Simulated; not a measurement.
# N2Nb2Cr2Bi2O2I2, a composed functional: a self-consistent calculation at fixed positions

Program: an electronic-structure code (development build), plane waves with its own PAW datasets. The cell is a stack of two films. It was generated, and needn't be a real material.

## Input

Lengths are in Å, energies in eV and positions fractional. Keys for the starting density, mixing and convergence are left out.

```yaml
crystal:
  lattice:
    - [3.438756, 0.01064, 0.026661]
    - [-0.021798, -7.498919, -0.121406]
    - [0.059785, 0.132887, 7.681884]
  atoms:
    - { symbol: "N", position: [0.362836, 0.097429, 0.267493] }
    - { symbol: "N", position: [0.787663, 0.405568, 0.077419] }
    - { symbol: Nb, position: [0.378355, 0.473761, 0.217276] }
    - { symbol: Nb, position: [0.777869, 0.09708, 0.105644] }
    - { symbol: Cr, position: [0.348849, 0.850872, 0.278674] }
    - { symbol: Cr, position: [0.861888, 0.655261, 0.066144] }
    - { symbol: Bi, position: [0.488651, 0.187612, 0.477499] }
    - { symbol: Bi, position: [0.99709, 0.46386, 0.778013] }
    - { symbol: O, position: [0.962519, 0.325007, 0.490183] }
    - { symbol: O, position: [0.480741, 0.319739, 0.82157] }
    - { symbol: I, position: [0.525654, 0.676599, 0.522261] }
    - { symbol: I, position: [0.978988, 0.978853, 0.785923] }
kpoints:
  mp_grid: { grid: [5, 3, 3], shift: [0.0, 0.0, 0.0] }
magnetization:
  spin_polarized: false
scf:
  occupations: { method: fermi_dirac, width: 0.0658 }
  lower_state_search: "off"
hamiltonian:
  pseudopotentials: { kind: paw }
  xc: { exchange: r2scan, correlation: pbesol }
basis:
  ecutwfc: 500
```

## Result

- Free energy: -57742.4684 eV per cell, -4811.8724 eV per atom (its zero depends on the PAW datasets)
- Energy extrapolated to zero smearing: -57742.4176 eV per cell
- Valence electrons: 140
- k-points at the start of the run: 23
- Spin: not polarised

Electrons near each atom are the smooth valence density's integral over a sphere (radii in Å: N 1.02, Nb 1.40, Cr 1.40, Bi 1.40, O 0.95, I 1.40). The spheres may overlap, only waves up to 11 Å⁻¹ are summed, and the values aren't ionic charges.

| Atom | Electrons |
|---|---|
| N 1 | 5.52 |
| N 2 | 5.19 |
| Nb 3 | 11.91 |
| Nb 4 | 11.58 |
| Cr 5 | 13.80 |
| Cr 6 | 13.77 |
| Bi 7 | 13.78 |
| Bi 8 | 13.03 |
| O 9 | 5.88 |
| O 10 | 5.78 |
| I 11 | 15.38 |
| I 12 | 15.25 |

Long-wave Fourier components of the smooth valence density, as its integral over the cell times exp(-iG·r), in electrons:

| h k l | d, Å | Re | Im |
|---|---|---|---|
| 0 0 1 | 7.678 | -1.16 | -10.1 |
| 0 1 0 | 7.496 | -5.96 | -2.14 |
| 0 1 -1 | 5.455 | -8.87 | 4.17 |
| 0 1 1 | 5.276 | 4.24 | -0.92 |
| 0 0 2 | 3.839 | -7.57 | -5.91 |
| 0 2 0 | 3.748 | 6.50 | -6.09 |
| 0 1 -2 | 3.464 | -16.7 | -9.27 |
| 1 0 0 | 3.438 | -5.43 | 5.84 |
| 0 2 -1 | 3.413 | 27.7 | -7.47 |
| 0 1 2 | 3.372 | -3.71 | 8.45 |
| 0 2 1 | 3.325 | 12.2 | 11.5 |
| 1 0 1 | 3.156 | 15.9 | 36.8 |
| 1 -1 0 | 3.132 | -1.82 | -2.98 |
| 1 0 -1 | 3.120 | 30.7 | -8.86 |

This state isn't known to be the ground state.
